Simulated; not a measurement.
# TiS2, r2SCAN: a self-consistent calculation at fixed positions

Program: an electronic-structure code (development build), plane waves with its own PAW datasets. The cell is a known structure type with other elements put in, then strained and with its atoms displaced. It was generated, and needn't be a real material.

## Input

Lengths are in Å, energies in eV and positions fractional. Keys for the starting density, mixing and convergence are left out.

```yaml
crystal:
  lattice:
    - [3.475934, 0.100549, -0.041761]
    - [-1.650889, 2.887775, 0.06345]
    - [-0.070862, 0.083409, 5.676495]
  atoms:
    - { symbol: Ti, position: [0.990461, 0.016194, 0.998173] }
    - { symbol: S, position: [0.297597, 0.688856, 0.2521] }
    - { symbol: S, position: [0.605857, 0.335555, 0.750251] }
kpoints:
  mp_grid: { grid: [6, 6, 3], shift: [0.0, 0.0, 0.5] }
magnetization:
  spin_polarized: false
scf:
  occupations: { method: gaussian, width: 0.1927 }
hamiltonian:
  pseudopotentials: { kind: paw }
  xc: r2scan
basis:
  ecutwfc: 500
```

## Result

- Free energy: -4320.3767 eV per cell, -1440.1256 eV per atom (its zero depends on the PAW datasets)
- Energy extrapolated to zero smearing: -4320.3752 eV per cell
- Valence electrons: 24
- k-points at the start of the run: 56
- Spin: not polarised

Electrons near each atom are the smooth valence density's integral over a sphere (radii in Å: Ti 1.40, S 1.32). The spheres may overlap, only waves up to 11 Å⁻¹ are summed, and the values aren't ionic charges.

| Atom | Electrons |
|---|---|
| Ti 1 | 11.02 |
| S 2 | 5.38 |
| S 3 | 5.39 |

Long-wave Fourier components of the smooth valence density, as the integral over the cell of the density times exp(-iG·r), in electrons:

| h k l | d, Å | Re | Im |
|---|---|---|---|
| 0 0 1 | 5.673 | 9.99 | 0.11 |
| 1 0 0 | 3.067 | 4.35 | -0.51 |
| 0 1 0 | 2.933 | 4.78 | -0.55 |
| 1 -1 0 | 2.913 | 4.65 | 0.19 |
| 0 0 2 | 2.837 | 2.16 | 0.23 |
| 1 0 -1 | 2.706 | 9.94 | 1.40 |
| 1 0 1 | 2.691 | 3.11 | -0.62 |
| 0 1 1 | 2.638 | 10.1 | -0.89 |
| 1 -1 -1 | 2.631 | 3.05 | -0.43 |
| 0 1 -1 | 2.574 | 2.78 | -0.47 |
| 1 -1 1 | 2.553 | 9.13 | 2.25 |
| 1 0 -2 | 2.090 | 6.24 | 0.61 |
| 1 0 2 | 2.075 | 5.88 | 0.66 |
| 0 1 2 | 2.071 | 5.97 | -0.48 |

This state isn't known to be the ground state.
